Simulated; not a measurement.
# Rb4K2F12V2, r2SCAN +U: a self-consistent calculation at fixed positions

Program: an electronic-structure code (development build), plane waves with its own PAW datasets. The cell is disordered. It was generated, and needn't be a real material.

## Input

Lengths are in Å, energies in eV and positions fractional. Keys for the starting density, mixing and convergence are left out.

```yaml
crystal:
  lattice:
    - [6.853016, 0.10849, 0.39639]
    - [-0.282447, 8.086796, 0.074574]
    - [-0.783095, -0.112988, 7.006527]
  atoms:
    - { symbol: Rb, position: [0.845261, 0.853956, 0.54998] }
    - { symbol: Rb, position: [0.663326, 0.083352, 0.120187] }
    - { symbol: Rb, position: [0.162444, 0.21918, 0.025176] }
    - { symbol: Rb, position: [0.099881, 0.654708, 0.1601] }
    - { symbol: K, position: [0.594255, 0.523159, 0.064096] }
    - { symbol: K, position: [0.906021, 0.349221, 0.481047] }
    - { symbol: F, position: [0.108808, 0.124853, 0.658518] }
    - { symbol: F, position: [0.129457, 0.822378, 0.824651] }
    - { symbol: F, position: [0.102232, 0.616587, 0.777785] }
    - { symbol: F, position: [0.613538, 0.547078, 0.434289] }
    - { symbol: F, position: [0.292072, 0.232086, 0.549307] }
    - { symbol: F, position: [0.01658, 0.971014, 0.237352] }
    - { symbol: F, position: [0.445886, 0.808043, 0.135398] }
    - { symbol: F, position: [0.534586, 0.218509, 0.513532] }
    - { symbol: F, position: [0.806598, 0.316707, 0.883101] }
    - { symbol: F, position: [0.641848, 0.12981, 0.735604] }
    - { symbol: F, position: [0.452411, 0.696634, 0.376033] }
    - { symbol: F, position: [0.342818, 0.082246, 0.722976] }
    - { symbol: V, position: [0.456479, 0.824435, 0.798973], spin: 2.0 }
    - { symbol: V, position: [0.354854, 0.506219, 0.622331], spin: 2.0 }
kpoints:
  mp_grid: { grid: [3, 3, 3], shift: [0.5, 0.5, 0.0] }
magnetization:
  spin_polarized: true
scf:
  occupations: { method: fermi_dirac }
hamiltonian:
  pseudopotentials: { kind: paw }
  xc: r2scan
  hubbard:
    projectors: all-electron-ortho-atomic
    sites: [{ species: V, l: d, u_eff: 1.23 }]
basis:
  ecutwfc: 500
```

## Result

- Free energy: -31738.9614 eV per cell, -1586.9481 eV per atom (its zero depends on the PAW datasets)
- Energy extrapolated to zero smearing: -31738.8781 eV per cell
- Valence electrons: 164
- k-points at the start of the run: 14
- Spin: collinear
- Total spin moment of the cell: about 4.0 μB

Electrons near each atom are the smooth valence density's integral over a sphere (radii in Å: Rb 1.40, K 1.40, F 0.96, V 1.40). The spheres may overlap, only waves up to 11 Å⁻¹ are summed, and the values aren't ionic charges. The spin moments are the program's own, from other spheres that don't overlap.

| Atom | Electrons | Spin moment, μB |
|---|---|---|
| Rb 1 | 7.47 | 0.01 |
| Rb 2 | 7.50 | 0.00 |
| Rb 3 | 7.47 | 0.00 |
| Rb 4 | 7.48 | 0.00 |
| K 5 | 7.87 | 0.03 |
| K 6 | 7.83 | 0.00 |
| F 7 | 6.67 | -0.48 |
| F 8 | 6.72 | -0.16 |
| F 9 | 6.70 | -0.09 |
| F 10 | 6.72 | -0.18 |
| F 11 | 6.67 | -0.49 |
| F 12 | 6.70 | 0.00 |
| F 13 | 6.70 | -0.04 |
| F 14 | 6.64 | -0.43 |
| F 15 | 6.69 | -0.03 |
| F 16 | 6.62 | -0.33 |
| F 17 | 6.68 | -0.27 |
| F 18 | 6.65 | -0.48 |
| V 19 | 11.55 | 2.51 |
| V 20 | 11.58 | 2.56 |

Long-wave Fourier components of the smooth valence density, as its integral over the cell times exp(-iG·r), in electrons:

| h k l | d, Å | Re | Im |
|---|---|---|---|
| 0 1 0 | 8.091 | 2.82 | 0.74 |
| 0 0 1 | 7.041 | -11.0 | 24.7 |
| 1 0 0 | 6.854 | -17.7 | -14.5 |
| 0 1 -1 | 5.322 | -1.24 | 5.00 |
| 0 1 1 | 5.301 | 18.3 | 17.6 |
| 1 -1 0 | 5.279 | -4.86 | 5.91 |
| 1 1 0 | 5.182 | 16.4 | -7.93 |
| 1 0 -1 | 5.049 | -8.88 | 4.59 |
| 1 0 1 | 4.784 | 22.8 | -1.87 |
| 1 -1 -1 | 4.304 | -26.7 | 13.5 |
| 1 1 -1 | 4.263 | 9.25 | -0.92 |
| 1 -1 1 | 4.147 | -17.5 | -12.0 |
| 1 1 1 | 4.090 | -1.87 | -16.6 |
| 0 2 0 | 4.045 | -12.5 | -14.5 |

This state isn't known to be the ground state.
